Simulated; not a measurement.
# Se2O4Yb4, a composed functional: a self-consistent calculation at fixed positions

Program: an electronic-structure code (development build), plane waves with its own PAW datasets. The cell is a slab in vacuum. It was generated, and needn't be a real material.

## Input

Lengths are in Å, energies in eV and positions fractional. Keys for the starting density, mixing and convergence are left out.

```yaml
crystal:
  lattice:
    - [3.659981, 0.0, 0.0]
    - [-0.001315, -6.517922, 0.0]
    - [0.0, 0.0, 18.991107]
  atoms:
    - { symbol: Se, position: [0.242738, 0.019629, 0.076774] }
    - { symbol: Se, position: [0.749271, 0.990058, 0.253066] }
    - { symbol: O, position: [0.771476, 0.622723, 0.136096] }
    - { symbol: O, position: [0.230641, 0.606077, 0.300122] }
    - { symbol: O, position: [0.725515, 0.413937, 0.025053] }
    - { symbol: O, position: [0.238527, 0.401074, 0.200336] }
    - { symbol: Yb, position: [0.730755, 0.300143, 0.13779] }
    - { symbol: Yb, position: [0.20265, 0.281391, 0.306858] }
    - { symbol: Yb, position: [0.726438, 0.728228, 0.025329] }
    - { symbol: Yb, position: [0.27882, 0.725964, 0.193023] }
kpoints:
  mp_grid: { grid: [5, 3, 1], shift: [0.5, 0.0, 0.0] }
magnetization:
  spin_polarized: false
scf:
  occupations: { method: fermi_dirac }
  lower_state_search: "off"
hamiltonian:
  pseudopotentials: { kind: paw }
  xc: { exchange: b88, correlation: lyp }
basis:
  ecutwfc: 420
```

## Result

- Free energy: -68520.3384 eV per cell, -6852.0338 eV per atom (its zero depends on the PAW datasets)
- Energy extrapolated to zero smearing: -68519.9493 eV per cell
- Valence electrons: 152
- k-points at the start of the run: 8
- Spin: not polarised

Electrons near each atom are the smooth valence density's integral over a sphere (radii in Å: Se 1.40, O 0.95, Yb 1.40). The spheres may overlap, only waves up to 11 Å⁻¹ are summed, and the values aren't ionic charges.

| Atom | Electrons |
|---|---|
| Se 1 | 15.16 |
| Se 2 | 15.19 |
| O 3 | 5.77 |
| O 4 | 5.55 |
| O 5 | 5.57 |
| O 6 | 5.75 |
| Yb 7 | 22.23 |
| Yb 8 | 22.20 |
| Yb 9 | 22.23 |
| Yb 10 | 22.32 |

Long-wave Fourier components of the smooth valence density, as the integral over the cell of the density times exp(-iG·r), in electrons:

| h k l | d, Å | Re | Im |
|---|---|---|---|
| 0 0 1 | 18.991 | 62.3 | -106 |
| 0 0 2 | 9.496 | -27.8 | -49.4 |
| 0 1 0 | 6.518 | -6.28 | 1.40 |
| 0 0 3 | 6.330 | 3.84 | 0.67 |
| 0 1 1 | 6.165 | -10.8 | 21.8 |
| 0 1 -1 | 6.165 | 6.91 | 14.2 |
| 0 1 2 | 5.374 | 12.1 | 18.2 |
| 0 1 -2 | 5.374 | -10.4 | 15.9 |
| 0 0 4 | 4.748 | 14.2 | -21.3 |
| 0 1 3 | 4.541 | 1.53 | -0.90 |
| 0 1 -3 | 4.541 | 5.71 | -1.67 |
| 0 1 4 | 3.838 | -9.44 | 16.2 |
| 0 1 -4 | 3.838 | 25.6 | 37.6 |
| 0 0 5 | 3.798 | -3.06 | -7.85 |

This state isn't known to be the ground state.
